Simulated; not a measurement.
# PtCs2Cl6, r2SCAN50: a self-consistent calculation at fixed positions

Program: an electronic-structure code (development build), plane waves with its own PAW datasets. The cell is a known structure type with other elements put in, at an estimated volume. It was generated, and needn't be a real material.

## Input

Lengths are in Å, energies in eV and positions fractional. Keys for the starting density, mixing and convergence are left out.

```yaml
crystal:
  lattice:
    - [0.0, 5.171839, 5.171839]
    - [5.171839, 0.0, 5.171839]
    - [5.171839, 5.171839, 0.0]
  atoms:
    - { symbol: Pt, position: [0.0, 0.0, 0.0] }
    - { symbol: Cs, position: [0.25, 0.25, 0.25] }
    - { symbol: Cs, position: [0.75, 0.75, 0.75] }
    - { symbol: Cl, position: [0.765, 0.235, 0.235] }
    - { symbol: Cl, position: [0.235, 0.765, 0.235] }
    - { symbol: Cl, position: [0.235, 0.765, 0.765] }
    - { symbol: Cl, position: [0.765, 0.235, 0.765] }
    - { symbol: Cl, position: [0.235, 0.235, 0.765] }
    - { symbol: Cl, position: [0.765, 0.765, 0.235] }
kpoints:
  mp_grid: { grid: [2, 2, 2], shift: [0, 0, 0] }
magnetization:
  spin_polarized: false
scf:
  occupations: { method: methfessel_paxton, width: 0.0318 }
hamiltonian:
  pseudopotentials: { kind: paw }
  xc: r2scan50
basis:
  ecutwfc: 500
```

## Result

The hybrid ran on the mesh above. Its free energy and density were then corrected to a 3×3×3 mesh, by adding the change that an r2SCAN run showed between the two meshes.

- Free energy: -30415.0047 eV per cell, -3379.4450 eV per atom (its zero depends on the PAW datasets)
- Valence electrons: 78
- k-points at the start of the run: 3
- Spin: not polarised

Electrons near each atom are the smooth valence density's integral over a sphere (radii in Å: Pt 1.40, Cs 1.40, Cl 1.28). The spheres may overlap, only waves up to 11 Å⁻¹ are summed, and the values aren't ionic charges.

| Atom | Electrons |
|---|---|
| Pt 1 | 16.74 |
| Cs 2 | 6.68 |
| Cs 3 | 6.68 |
| Cl 4 | 6.19 |
| Cl 5 | 6.19 |
| Cl 6 | 6.19 |
| Cl 7 | 6.19 |
| Cl 8 | 6.19 |
| Cl 9 | 6.19 |

Long-wave Fourier components of the smooth valence density, as its integral over the cell times exp(-iG·r), in electrons:

| h k l | d, Å | Re | Im |
|---|---|---|---|
| 0 1 0 | 5.972 | 18.8 | 0.00 |
| 1 0 0 | 5.972 | 18.8 | 0.00 |
| 0 0 1 | 5.972 | 18.8 | 0.00 |
| 1 1 1 | 5.972 | 18.8 | 0.00 |
| 0 1 1 | 5.172 | 14.1 | 0.00 |
| 1 0 1 | 5.172 | 14.1 | 0.00 |
| 1 1 0 | 5.172 | 14.1 | 0.00 |
| 1 -1 0 | 3.657 | 12.1 | 0.00 |
| 0 1 -1 | 3.657 | 12.1 | 0.00 |
| 1 0 -1 | 3.657 | 12.1 | 0.00 |
| 1 2 1 | 3.657 | 12.1 | 0.00 |
| 2 1 1 | 3.657 | 12.1 | 0.00 |
| 1 1 2 | 3.657 | 12.1 | 0.00 |
| 0 1 2 | 3.119 | 10.3 | 0.00 |

This state isn't known to be the ground state.
